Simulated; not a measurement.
# S2SbBrCl6, r2SCAN: a self-consistent calculation at fixed positions

Program: an electronic-structure code (development build), plane waves with its own PAW datasets. The cell is a known structure type with other elements put in, then strained and with its atoms displaced. It was generated, and needn't be a real material.

## Input

Lengths are in Å, energies in eV and positions fractional. Keys for the starting density, mixing and convergence are left out.

```yaml
crystal:
  lattice:
    - [0.148766, 5.438194, 5.159059]
    - [5.126571, 0.33975, 4.968076]
    - [5.24982, 5.370459, 0.216501]
  atoms:
    - { symbol: S, position: [0.251553, 0.249257, 0.240695] }
    - { symbol: S, position: [0.735535, 0.751304, 0.756795] }
    - { symbol: Sb, position: [0.981127, 0.023865, 0.991131] }
    - { symbol: Br, position: [0.482282, 0.501839, 0.522001] }
    - { symbol: Cl, position: [0.774445, 0.229489, 0.251294] }
    - { symbol: Cl, position: [0.244939, 0.766486, 0.240336] }
    - { symbol: Cl, position: [0.228661, 0.779835, 0.758107] }
    - { symbol: Cl, position: [0.761888, 0.249619, 0.743476] }
    - { symbol: Cl, position: [0.248424, 0.234788, 0.753132] }
    - { symbol: Cl, position: [0.764311, 0.774417, 0.245468] }
kpoints:
  mp_grid: { grid: [3, 3, 3], shift: [0.0, 0.0, 0.0] }
magnetization:
  spin_polarized: false
scf:
  occupations: { method: tetrahedron }
  lower_state_search: "off"
hamiltonian:
  pseudopotentials: { kind: paw }
  xc: r2scan
basis:
  ecutwfc: 500
```

## Result

- Free energy: -17600.1413 eV per cell, -1760.0141 eV per atom (its zero depends on the PAW datasets)
- Valence electrons: 76
- k-points at the start of the run: 14
- Spin: not polarised

Electrons near each atom are the smooth valence density's integral over a sphere (radii in Å: S 1.32, Sb 1.40, Br 1.40, Cl 1.28). The spheres may overlap, only waves up to 11 Å⁻¹ are summed, and the values aren't ionic charges.

| Atom | Electrons |
|---|---|
| S 1 | 4.68 |
| S 2 | 4.68 |
| Sb 3 | 13.15 |
| Br 4 | 5.94 |
| Cl 5 | 6.16 |
| Cl 6 | 6.07 |
| Cl 7 | 6.16 |
| Cl 8 | 6.15 |
| Cl 9 | 6.20 |
| Cl 10 | 6.23 |

Long-wave Fourier components of the smooth valence density, as its integral over the cell times exp(-iG·r), in electrons:

| h k l | d, Å | Re | Im |
|---|---|---|---|
| 1 1 1 | 6.151 | 9.37 | 0.35 |
| 1 0 0 | 5.927 | 9.43 | 0.78 |
| 0 0 1 | 5.812 | 8.22 | 1.39 |
| 0 1 0 | 5.636 | 10.8 | -1.85 |
| 1 0 1 | 5.216 | 18.8 | 0.36 |
| 0 1 1 | 5.109 | 18.9 | -1.53 |
| 1 1 0 | 4.944 | 18.7 | -0.67 |
| 1 1 2 | 3.749 | 11.5 | 0.60 |
| 2 1 1 | 3.740 | 11.7 | 2.91 |
| 1 -1 0 | 3.558 | 11.2 | 2.82 |
| 1 2 1 | 3.556 | 11.6 | -0.14 |
| 1 0 -1 | 3.549 | 11.1 | 1.30 |
| 0 1 -1 | 3.453 | 10.8 | -0.50 |
| 2 1 2 | 3.247 | 6.07 | 1.94 |

This state isn't known to be the ground state.
